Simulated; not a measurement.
# Cl2S8Cu4As2, PBE +U: a self-consistent calculation at fixed positions

Program: an electronic-structure code (development build), plane waves with its own PAW datasets. The cell is a known structure type with other elements put in, at an estimated volume. It was generated, and needn't be a real material.

## Input

Lengths are in Å, energies in eV and positions fractional. Keys for the starting density, mixing and convergence are left out.

```yaml
crystal:
  lattice:
    - [7.792221, 0.0, 0.0]
    - [0.0, 7.465892, 0.0]
    - [-0.109161, 0.0, 5.583907]
  atoms:
    - { symbol: Cl, position: [0.2426, 0.25, 0.8376] }
    - { symbol: Cl, position: [0.7574, 0.75, 0.1624] }
    - { symbol: S, position: [0.199, 0.5454, 0.3062] }
    - { symbol: S, position: [0.801, 0.0454, 0.6938] }
    - { symbol: S, position: [0.801, 0.4546, 0.6938] }
    - { symbol: S, position: [0.199, 0.9546, 0.3062] }
    - { symbol: Cu, position: [0.0, 0.0, 0.0], spin: 1.0 }
    - { symbol: Cu, position: [0.0, 0.5, 0.0], spin: -1.0 }
    - { symbol: S, position: [0.4496, 0.75, 0.6697] }
    - { symbol: S, position: [0.5504, 0.25, 0.3303] }
    - { symbol: S, position: [0.0636, 0.75, 0.7582] }
    - { symbol: S, position: [0.9364, 0.25, 0.2418] }
    - { symbol: Cu, position: [0.2735, 0.25, 0.3538], spin: 1.0 }
    - { symbol: Cu, position: [0.7265, 0.75, 0.6462], spin: -1.0 }
    - { symbol: As, position: [0.2471, 0.75, 0.5085] }
    - { symbol: As, position: [0.7529, 0.25, 0.4915] }
kpoints:
  mp_grid: { grid: [3, 3, 3], shift: [0.5, 0.5, 0.5] }
magnetization:
  spin_polarized: true
scf:
  occupations: { method: methfessel_paxton, width: 0.0928 }
hamiltonian:
  pseudopotentials: { kind: paw }
  xc: pbe
  hubbard:
    sites: [{ species: Cu, l: d, u_eff: 1.49 }]
    projectors: all-electron-ortho-atomic
basis:
  ecutwfc: 420
```

## Result

- Free energy: -45578.8261 eV per cell, -2848.6766 eV per atom (its zero depends on the PAW datasets)
- Energy extrapolated to zero smearing: -45578.8254 eV per cell
- Valence electrons: 168
- k-points at the start of the run: 14
- Spin: collinear, with every site's spin moment under 0.01 μB

Electrons near each atom are the smooth valence density's integral over a sphere (radii in Å: Cl 1.28, S 1.32, Cu 1.40, As 1.40). The spheres may overlap, only waves up to 11 Å⁻¹ are summed, and the values aren't ionic charges.

| Atom | Electrons |
|---|---|
| Cl 1 | 6.15 |
| Cl 2 | 6.15 |
| S 3 | 5.77 |
| S 4 | 5.77 |
| S 5 | 5.77 |
| S 6 | 5.77 |
| Cu 7 | 18.55 |
| Cu 8 | 18.55 |
| S 9 | 6.06 |
| S 10 | 6.06 |
| S 11 | 5.59 |
| S 12 | 5.59 |
| Cu 13 | 18.60 |
| Cu 14 | 18.60 |
| As 15 | 16.22 |
| As 16 | 16.22 |

Long-wave Fourier components of the smooth valence density, as its integral over the cell times exp(-iG·r), in electrons:

| h k l | d, Å | Re | Im |
|---|---|---|---|
| 1 0 0 | 7.791 | 38.1 | 0.00 |
| 0 0 1 | 5.584 | -16.7 | 0.00 |
| 1 1 0 | 5.390 | -8.39 | 0.00 |
| 1 -1 0 | 5.390 | 8.39 | 0.00 |
| 1 0 -1 | 4.581 | 63.6 | 0.00 |
| 1 0 1 | 4.497 | 13.2 | 0.00 |
| 0 1 1 | 4.472 | -29.7 | 0.00 |
| 0 1 -1 | 4.472 | 29.7 | 0.00 |
| 1 1 -1 | 3.905 | -15.6 | 0.00 |
| 1 -1 -1 | 3.905 | 15.6 | 0.00 |
| 2 0 0 | 3.895 | -31.4 | 0.00 |
| 1 1 1 | 3.852 | -5.97 | 0.00 |
| 1 -1 1 | 3.852 | 5.97 | 0.00 |
| 0 2 0 | 3.733 | -33.6 | 0.00 |

This state isn't known to be the ground state.
